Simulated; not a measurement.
# Ge2V2Dy, PBE with spin-orbit coupling: a self-consistent calculation at fixed positions

Program: an electronic-structure code (development build), plane waves with its own PAW datasets. The cell is a known structure type with other elements put in, at an estimated volume. It was generated, and needn't be a real material.

## Input

Lengths are in Å, energies in eV and positions fractional. Keys for the starting density, mixing and convergence are left out.

```yaml
crystal:
  lattice:
    - [0.0, 4.019151, 0.0]
    - [4.019151, 0.0, 0.0]
    - [2.009576, 2.009576, -5.306559]
  atoms:
    - { symbol: Ge, position: [0.38, 0.38, 0.24] }
    - { symbol: Ge, position: [0.62, 0.62, 0.76] }
    - { symbol: V, position: [0.75, 0.25, 0.5], spin: 2, spin_axis: [0.0, 1.0, 0.0] }
    - { symbol: V, position: [0.25, 0.75, 0.5], spin: 2, spin_axis: [0.0, 1.0, 0.0] }
    - { symbol: Dy, position: [0.0, 0.0, 0.0], spin: 5, spin_axis: [0.0, 1.0, 0.0] }
kpoints:
  mp_grid: { grid: [5, 5, 4], shift: [0.5, 0.5, 0.5] }
magnetization:
  noncollinear: true
  spin_orbit: true
scf:
  occupations: { method: fermi_dirac }
hamiltonian:
  pseudopotentials: { kind: paw_fr }
  xc: pbe
basis:
  ecutwfc: 420
```

## Result

- Free energy: -25034.7337 eV per cell, -5006.9467 eV per atom (its zero depends on the PAW datasets)
- Energy extrapolated to zero smearing: -25034.6072 eV per cell
- Valence electrons: 74
- k-points at the start of the run: 50
- Spin: spinor wavefunctions
- Total spin moment of the cell: about (0.4, 2.3, -3.9) μB

Electrons near each atom are the smooth valence density's integral over a sphere (radii in Å: Ge 1.40, V 1.40, Dy 1.40). The spheres may overlap, only waves up to 11 Å⁻¹ are summed, and the values aren't ionic charges. The spin moments are the program's own, under a smooth weight round each atom that overlaps its neighbours', so an atom can show some of a neighbour's spin and they needn't add up to the total.

| Atom | Electrons | Spin moment (x, y, z), μB |
|---|---|---|
| Ge 1 | 13.51 | 0.00, 0.00, 0.00 |
| Ge 2 | 13.51 | 0.00, 0.00, 0.00 |
| V 3 | 12.45 | 0.00, -0.01, 0.02 |
| V 4 | 12.45 | 0.00, -0.01, 0.02 |
| Dy 5 | 17.85 | 0.38, 2.26, -3.81 |

Long-wave Fourier components of the smooth valence density, as its integral over the cell times exp(-iG·r), in electrons:

| h k l | d, Å | Re | Im |
|---|---|---|---|
| 0 0 1 | 5.307 | -3.96 | 0.00 |
| 0 1 1 | 3.759 | -1.38 | 0.00 |
| 1 0 1 | 3.759 | -1.38 | 0.00 |
| 0 1 0 | 3.759 | -1.38 | 0.00 |
| 1 0 0 | 3.759 | -1.38 | 0.00 |
| 1 1 1 | 2.842 | 14.9 | 0.00 |
| 1 -1 0 | 2.842 | 14.9 | 0.00 |
| 0 1 2 | 2.655 | 22.9 | 0.00 |
| 1 0 2 | 2.655 | 22.9 | 0.00 |
| 0 1 -1 | 2.655 | 22.9 | 0.00 |
| 1 0 -1 | 2.655 | 22.9 | 0.00 |
| 0 0 2 | 2.653 | 8.53 | 0.00 |
| 1 1 2 | 2.505 | 26.3 | 0.00 |
| 1 1 0 | 2.505 | 26.3 | 0.00 |

This state isn't known to be the ground state. An open f shell has many self-consistent states, and a run often ends in a higher one.
